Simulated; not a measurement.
# Sr2Fe2O4CdMo2, r2SCAN: a self-consistent calculation at fixed positions

Program: an electronic-structure code (development build), plane waves with its own PAW datasets. The cell is a stack of two films. It was generated, and needn't be a real material.

## Input

Lengths are in Å, energies in eV and positions fractional. Keys for the starting density, mixing and convergence are left out.

```yaml
crystal:
  lattice:
    - [5.156968, -0.03069, 0.051355]
    - [2.425251, -4.931698, -0.065166]
    - [0.096472, 0.189133, 9.936322]
  atoms:
    - { symbol: Sr, position: [0.91739, 0.110553, 0.05542] }
    - { symbol: Sr, position: [0.22477, 0.406963, 0.292311] }
    - { symbol: Fe, position: [0.596989, 0.724037, 0.17635] }
    - { symbol: Fe, position: [0.850939, 0.069872, 0.419149] }
    - { symbol: O, position: [0.471457, 0.079137, 0.073037] }
    - { symbol: O, position: [0.722218, 0.417102, 0.291957] }
    - { symbol: O, position: [0.955781, 0.597601, 0.06493] }
    - { symbol: O, position: [0.22307, 0.929724, 0.290011] }
    - { symbol: Cd, position: [0.389342, 0.122569, 0.835813] }
    - { symbol: Mo, position: [0.748692, 0.431142, 0.620586] }
    - { symbol: Mo, position: [0.076324, 0.778483, 0.598191] }
kpoints:
  mp_grid: { grid: [4, 4, 2], shift: [0.5, 0.5, 0.5] }
magnetization:
  spin_polarized: false
scf:
  occupations: { method: fermi_dirac }
  lower_state_search: "off"
hamiltonian:
  pseudopotentials: { kind: paw }
  xc: r2scan
basis:
  ecutwfc: 500
```

## Result

- Free energy: -36550.0854 eV per cell, -3322.7350 eV per atom (its zero depends on the PAW datasets)
- Energy extrapolated to zero smearing: -36549.8102 eV per cell
- Valence electrons: 124
- k-points at the start of the run: 16
- Spin: not polarised

Electrons near each atom are the smooth valence density's integral over a sphere (radii in Å: Sr 1.40, Fe 1.40, O 0.95, Cd 1.40, Mo 1.40). The spheres may overlap, only waves up to 11 Å⁻¹ are summed, and the values aren't ionic charges.

| Atom | Electrons |
|---|---|
| Sr 1 | 8.03 |
| Sr 2 | 8.04 |
| Fe 3 | 15.78 |
| Fe 4 | 15.50 |
| O 5 | 5.59 |
| O 6 | 5.62 |
| O 7 | 5.52 |
| O 8 | 5.56 |
| Cd 9 | 18.52 |
| Mo 10 | 12.10 |
| Mo 11 | 12.22 |

Long-wave Fourier components of the smooth valence density, as its integral over the cell times exp(-iG·r), in electrons:

| h k l | d, Å | Re | Im |
|---|---|---|---|
| 0 0 1 | 9.930 | -3.21 | -16.5 |
| 0 0 2 | 4.965 | -7.73 | -9.75 |
| 0 1 0 | 4.915 | 14.6 | -6.16 |
| 1 0 0 | 4.612 | 0.42 | 10.9 |
| 1 1 0 | 4.519 | -1.34 | -6.87 |
| 0 1 -1 | 4.471 | -4.57 | -6.37 |
| 0 1 1 | 4.341 | 16.6 | 1.44 |
| 1 0 1 | 4.239 | -8.67 | -11.9 |
| 1 0 -1 | 4.129 | -31.7 | -7.50 |
| 1 1 -1 | 4.115 | -23.1 | 0.71 |
| 1 1 1 | 4.112 | -42.1 | -14.8 |
| 0 1 -2 | 3.560 | -18.2 | -23.1 |
| 1 0 2 | 3.438 | 35.8 | 6.67 |
| 0 1 2 | 3.429 | 35.6 | 19.4 |

This state isn't known to be the ground state.
